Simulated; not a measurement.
# Zn4O4H4Ho4, PBE: a self-consistent calculation at fixed positions

Program: an electronic-structure code (development build), plane waves with its own PAW datasets. The cell is a known structure type with other elements put in, at an estimated volume. It was generated, and needn't be a real material.

## Input

Lengths are in Å, energies in eV and positions fractional. Keys for the starting density, mixing and convergence are left out.

```yaml
crystal:
  lattice:
    - [11.434817, 0.0, 0.0]
    - [0.0, 3.479748, 0.0]
    - [0.0, 0.0, 5.273007]
  atoms:
    - { symbol: Zn, position: [0.13816, 0.75, 0.5313] }
    - { symbol: Zn, position: [0.36184, 0.25, 0.0313] }
    - { symbol: Zn, position: [0.63816, 0.75, 0.9687] }
    - { symbol: Zn, position: [0.86184, 0.25, 0.4687] }
    - { symbol: O, position: [0.449, 0.75, 0.787] }
    - { symbol: O, position: [0.051, 0.25, 0.287] }
    - { symbol: O, position: [0.949, 0.75, 0.713] }
    - { symbol: O, position: [0.551, 0.25, 0.213] }
    - { symbol: H, position: [0.9394, 0.75, 0.9029] }
    - { symbol: H, position: [0.5606, 0.25, 0.4029] }
    - { symbol: H, position: [0.4394, 0.75, 0.5971] }
    - { symbol: H, position: [0.0606, 0.25, 0.0971] }
    - { symbol: Ho, position: [0.204, 0.25, 0.774] }
    - { symbol: Ho, position: [0.296, 0.75, 0.274] }
    - { symbol: Ho, position: [0.704, 0.25, 0.726] }
    - { symbol: Ho, position: [0.796, 0.75, 0.226] }
kpoints:
  mp_grid: { grid: [2, 5, 4], shift: [0.0, 0.5, 0.0] }
magnetization:
  spin_polarized: false
scf:
  occupations: { method: methfessel_paxton, width: 0.1847 }
  lower_state_search: "off"
hamiltonian:
  pseudopotentials: { kind: paw }
  xc: pbe
basis:
  ecutwfc: 420
```

## Result

- Free energy: -60856.9369 eV per cell, -3803.5586 eV per atom (its zero depends on the PAW datasets)
- Energy extrapolated to zero smearing: -60856.8615 eV per cell
- Valence electrons: 160
- k-points at the start of the run: 18
- Spin: not polarised

Electrons near each atom are the smooth valence density's integral over a sphere (radii in Å: Zn 1.40, O 0.95, H 0.66, Ho 1.40). The spheres may overlap, only waves up to 11 Å⁻¹ are summed, and the values aren't ionic charges.

| Atom | Electrons |
|---|---|
| Zn 1 | 12.01 |
| Zn 2 | 12.01 |
| Zn 3 | 12.01 |
| Zn 4 | 12.01 |
| O 5 | 5.68 |
| O 6 | 5.68 |
| O 7 | 5.68 |
| O 8 | 5.68 |
| H 9 | 0.98 |
| H 10 | 0.98 |
| H 11 | 0.98 |
| H 12 | 0.98 |
| Ho 13 | 19.61 |
| Ho 14 | 19.61 |
| Ho 15 | 19.61 |
| Ho 16 | 19.61 |

Long-wave Fourier components of the smooth valence density, as its integral over the cell times exp(-iG·r), in electrons:

| h k l | d, Å | Re | Im |
|---|---|---|---|
| 2 0 0 | 5.717 | -48.2 | 0.00 |
| 1 0 1 | 4.788 | -25.4 | 0.00 |
| 1 0 -1 | 4.788 | -25.4 | 0.00 |
| 2 0 1 | 3.876 | 28.8 | 0.00 |
| 2 0 -1 | 3.876 | -28.8 | 0.00 |
| 3 0 1 | 3.089 | 21.4 | 0.00 |
| 3 0 -1 | 3.089 | 21.4 | 0.00 |
| 2 1 0 | 2.973 | -8.37 | 0.00 |
| 2 -1 0 | 2.973 | 8.37 | 0.00 |
| 0 1 1 | 2.904 | 27.7 | 0.00 |
| 0 1 -1 | 2.904 | -27.7 | 0.00 |
| 4 0 0 | 2.859 | -4.02 | 0.00 |
| 1 1 1 | 2.815 | -31.4 | 0.00 |
| 1 1 -1 | 2.815 | -31.4 | 0.00 |

This state isn't known to be the ground state.
